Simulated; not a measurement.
# Ca4C6Li2H2, a composed functional: a self-consistent calculation at fixed positions

Program: an electronic-structure code (development build), plane waves with its own PAW datasets. The cell is strained, with displaced atoms. It was generated, and needn't be a real material.

## Input

Lengths are in Å, energies in eV and positions fractional. Keys for the starting density, mixing and convergence are left out.

```yaml
crystal:
  lattice:
    - [6.790833, 0.006528, -0.022468]
    - [0.006528, 6.827966, 0.025344]
    - [-0.012354, 0.013935, 3.789329]
  atoms:
    - { symbol: Ca, position: [0.174727, 0.680391, 0.511557] }
    - { symbol: Ca, position: [0.321084, 0.190099, 0.511734] }
    - { symbol: Ca, position: [0.825321, 0.317047, 0.486554] }
    - { symbol: Ca, position: [0.685074, 0.811814, 0.519222] }
    - { symbol: C, position: [0.631225, 0.141054, 0.009496] }
    - { symbol: C, position: [0.856987, 0.627218, 0.998533] }
    - { symbol: C, position: [0.351872, 0.863234, 0.000902] }
    - { symbol: C, position: [0.143332, 0.36598, 0.014068] }
    - { symbol: C, position: [0.000464, 0.498946, 0.998999] }
    - { symbol: C, position: [0.500293, 0.993175, 0.003518] }
    - { symbol: Li, position: [0.995051, 0.995114, 0.999034] }
    - { symbol: Li, position: [0.510763, 0.503647, 0.00936] }
    - { symbol: H, position: [0.011352, 0.007189, 0.507876] }
    - { symbol: H, position: [0.497821, 0.50079, 0.499103] }
kpoints:
  mp_grid: { grid: [3, 3, 5], shift: [0.0, 0.5, 0.0] }
magnetization:
  spin_polarized: false
scf:
  occupations: { method: fermi_dirac }
  lower_state_search: "off"
hamiltonian:
  pseudopotentials: { kind: paw }
  xc: { exchange: r2scan, correlation: pbesol }
basis:
  ecutwfc: 500
```

## Result

- Free energy: -9264.9118 eV per cell, -661.7794 eV per atom (its zero depends on the PAW datasets)
- Energy extrapolated to zero smearing: -9264.9118 eV per cell
- Valence electrons: 72
- k-points at the start of the run: 23
- Spin: not polarised

Electrons near each atom are the smooth valence density's integral over a sphere (radii in Å: Ca 1.40, C 1.06, Li 1.40, H 0.66). The spheres may overlap, only waves up to 11 Å⁻¹ are summed, and the values aren't ionic charges.

| Atom | Electrons |
|---|---|
| Ca 1 | 8.52 |
| Ca 2 | 8.51 |
| Ca 3 | 8.52 |
| Ca 4 | 8.51 |
| C 5 | 4.13 |
| C 6 | 4.24 |
| C 7 | 4.13 |
| C 8 | 4.18 |
| C 9 | 4.78 |
| C 10 | 4.64 |
| Li 11 | 2.76 |
| Li 12 | 2.79 |
| H 13 | 0.68 |
| H 14 | 0.68 |

Long-wave Fourier components of the smooth valence density, as its integral over the cell times exp(-iG·r), in electrons:

| h k l | d, Å | Re | Im |
|---|---|---|---|
| 0 1 0 | 6.828 | -1.04 | -0.06 |
| 1 0 0 | 6.791 | 0.56 | 0.03 |
| 1 1 0 | 4.819 | -11.1 | 0.06 |
| 1 -1 0 | 4.810 | -10.2 | -0.44 |
| 0 0 1 | 3.789 | -6.31 | 0.66 |
| 0 2 0 | 3.414 | -7.89 | 0.15 |
| 2 0 0 | 3.395 | -7.17 | -0.06 |
| 0 1 1 | 3.324 | -1.16 | 0.82 |
| 1 0 -1 | 3.318 | -1.06 | 0.31 |
| 0 1 -1 | 3.303 | 1.74 | -0.39 |
| 1 0 1 | 3.300 | -0.08 | -0.26 |
| 1 2 0 | 3.053 | -6.66 | 0.30 |
| 1 -2 0 | 3.048 | 7.41 | -0.07 |
| 2 1 0 | 3.043 | 9.09 | -0.24 |

This state isn't known to be the ground state.
